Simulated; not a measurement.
# S2CuSc, HSE06: a self-consistent calculation at fixed positions

Program: an electronic-structure code (development build), plane waves with its own PAW datasets. The cell matches entry 1527295 of the Crystallography Open Database, at 1.048 times its volume per atom.

## Input

Lengths are in Å, energies in eV and positions fractional. Keys for the starting density, mixing and convergence are left out.

```yaml
crystal:
  lattice:
    - [1.895889, 3.283773, 0.0]
    - [-1.895889, 3.283773, 0.0]
    - [0.0, 0.0, 6.193518]
  atoms:
    - { symbol: S, position: [0.3333, 0.3334, 0.776] }
    - { symbol: S, position: [0.6667, 0.6666, 0.2542] }
    - { symbol: Cu, position: [0.3333, 0.3334, 0.4126], spin: 1.0 }
    - { symbol: Sc, position: [0.0, 0.0, 0.0] }
kpoints:
  mp_grid: { grid: [3, 3, 2], shift: [0, 0, 0] }
magnetization:
  spin_polarized: true
scf:
  occupations: { method: fermi_dirac, width: 0.0216 }
hamiltonian:
  pseudopotentials: { kind: paw }
  xc: hse06
basis:
  ecutwfc: 420
```

## Result

The hybrid ran on the mesh above. Its free energy and density were then corrected to a 6×6×3 mesh, by adding the change that a PBE run showed between the two meshes.

- Free energy: -10571.0737 eV per cell, -2642.7684 eV per atom (its zero depends on the PAW datasets)
- Valence electrons: 42
- k-points at the start of the run: 8
- Spin: collinear, with every site's spin moment under 0.01 μB

Electrons near each atom are the smooth valence density's integral over a sphere (radii in Å: S 1.32, Cu 1.40, Sc 1.40). The spheres may overlap, only waves up to 11 Å⁻¹ are summed, and the values aren't ionic charges.

| Atom | Electrons |
|---|---|
| S 1 | 5.45 |
| S 2 | 5.48 |
| Cu 3 | 18.66 |
| Sc 4 | 9.38 |

Long-wave Fourier components of the smooth valence density, as its integral over the cell times exp(-iG·r), in electrons:

| h k l | d, Å | Re | Im |
|---|---|---|---|
| 0 0 1 | 6.194 | -5.17 | -9.21 |
| 0 1 0 | 3.284 | -4.02 | -13.1 |
| 1 0 0 | 3.284 | -4.01 | -13.1 |
| 1 1 0 | 3.284 | -4.01 | 13.1 |
| 0 0 2 | 3.097 | 7.71 | 14.3 |
| 0 1 1 | 2.901 | 9.74 | 14.0 |
| 0 1 -1 | 2.901 | 14.2 | 6.43 |
| 1 0 1 | 2.901 | 9.74 | 14.0 |
| 1 0 -1 | 2.901 | 14.2 | 6.44 |
| 1 1 1 | 2.901 | 14.2 | -6.44 |
| 1 1 -1 | 2.901 | 9.74 | -14.0 |
| 0 1 2 | 2.253 | 13.2 | -10.8 |
| 0 1 -2 | 2.253 | -6.95 | 0.82 |
| 1 0 2 | 2.253 | 13.2 | -10.8 |

This state isn't known to be the ground state.
